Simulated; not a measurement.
# Re4Te4Se4, a composed functional: a self-consistent calculation at fixed positions

Program: an electronic-structure code (development build), plane waves with its own PAW datasets. The cell is a known structure type with other elements put in, then strained and with its atoms displaced. It was generated, and needn't be a real material.

## Input

Lengths are in Å, energies in eV and positions fractional. Keys for the starting density, mixing and convergence are left out.

```yaml
crystal:
  lattice:
    - [0.065, 5.054995, 5.165461]
    - [5.413761, -0.124562, 5.355024]
    - [5.151062, 4.981858, 0.138137]
  atoms:
    - { symbol: Re, position: [0.413115, 0.388417, 0.402207] }
    - { symbol: Re, position: [0.790171, 0.396414, 0.406055] }
    - { symbol: Re, position: [0.407958, 0.403294, 0.790904] }
    - { symbol: Re, position: [0.418374, 0.784141, 0.40471] }
    - { symbol: Te, position: [0.127965, 0.124999, 0.140083] }
    - { symbol: Te, position: [0.613461, 0.128695, 0.146197] }
    - { symbol: Te, position: [0.141405, 0.126332, 0.606455] }
    - { symbol: Te, position: [0.144259, 0.607871, 0.122674] }
    - { symbol: Se, position: [0.620284, 0.641291, 0.645392] }
    - { symbol: Se, position: [0.112361, 0.64066, 0.622808] }
    - { symbol: Se, position: [0.633502, 0.635501, 0.085665] }
    - { symbol: Se, position: [0.637449, 0.097395, 0.636125] }
kpoints:
  mp_grid: { grid: [3, 3, 3], shift: [0.5, 0.5, 0.5] }
magnetization:
  spin_polarized: false
scf:
  occupations: { method: cold, width: 0.1126 }
  lower_state_search: "off"
hamiltonian:
  pseudopotentials: { kind: paw }
  xc: { exchange: slater, correlation: vwn5 }
basis:
  ecutwfc: 420
```

## Result

- Free energy: -91281.8858 eV per cell, -7606.8238 eV per atom (its zero depends on the PAW datasets)
- Energy extrapolated to zero smearing: -91281.8839 eV per cell
- Valence electrons: 188
- k-points at the start of the run: 14
- Spin: not polarised

Electrons near each atom are the smooth valence density's integral over a sphere (radii in Å: Re 1.40, Te 1.40, Se 1.40). The spheres may overlap, only waves up to 11 Å⁻¹ are summed, and the values aren't ionic charges.

| Atom | Electrons |
|---|---|
| Re 1 | 13.86 |
| Re 2 | 13.77 |
| Re 3 | 13.83 |
| Re 4 | 13.89 |
| Te 5 | 14.09 |
| Te 6 | 14.13 |
| Te 7 | 14.10 |
| Te 8 | 14.12 |
| Se 9 | 15.34 |
| Se 10 | 15.31 |
| Se 11 | 15.21 |
| Se 12 | 15.28 |

Long-wave Fourier components of the smooth valence density, as its integral over the cell times exp(-iG·r), in electrons:

| h k l | d, Å | Re | Im |
|---|---|---|---|
| 0 1 0 | 6.191 | -25.5 | -7.02 |
| 1 1 1 | 5.995 | -24.8 | 6.30 |
| 1 0 0 | 5.902 | -31.3 | -7.73 |
| 0 0 1 | 5.792 | -27.8 | -6.92 |
| 0 1 1 | 5.239 | 1.25 | 0.73 |
| 1 1 0 | 5.183 | 10.8 | 0.12 |
| 1 0 1 | 5.078 | 8.39 | -0.92 |
| 1 2 1 | 3.805 | 4.73 | -0.95 |
| 1 -1 0 | 3.717 | 6.20 | 2.25 |
| 0 1 -1 | 3.642 | 5.97 | 3.42 |
| 2 1 1 | 3.612 | 5.13 | -1.61 |
| 1 1 2 | 3.579 | 5.74 | -2.88 |
| 1 0 -1 | 3.575 | 5.78 | 2.60 |
| 0 2 1 | 3.240 | 11.4 | -10.2 |

This state isn't known to be the ground state.
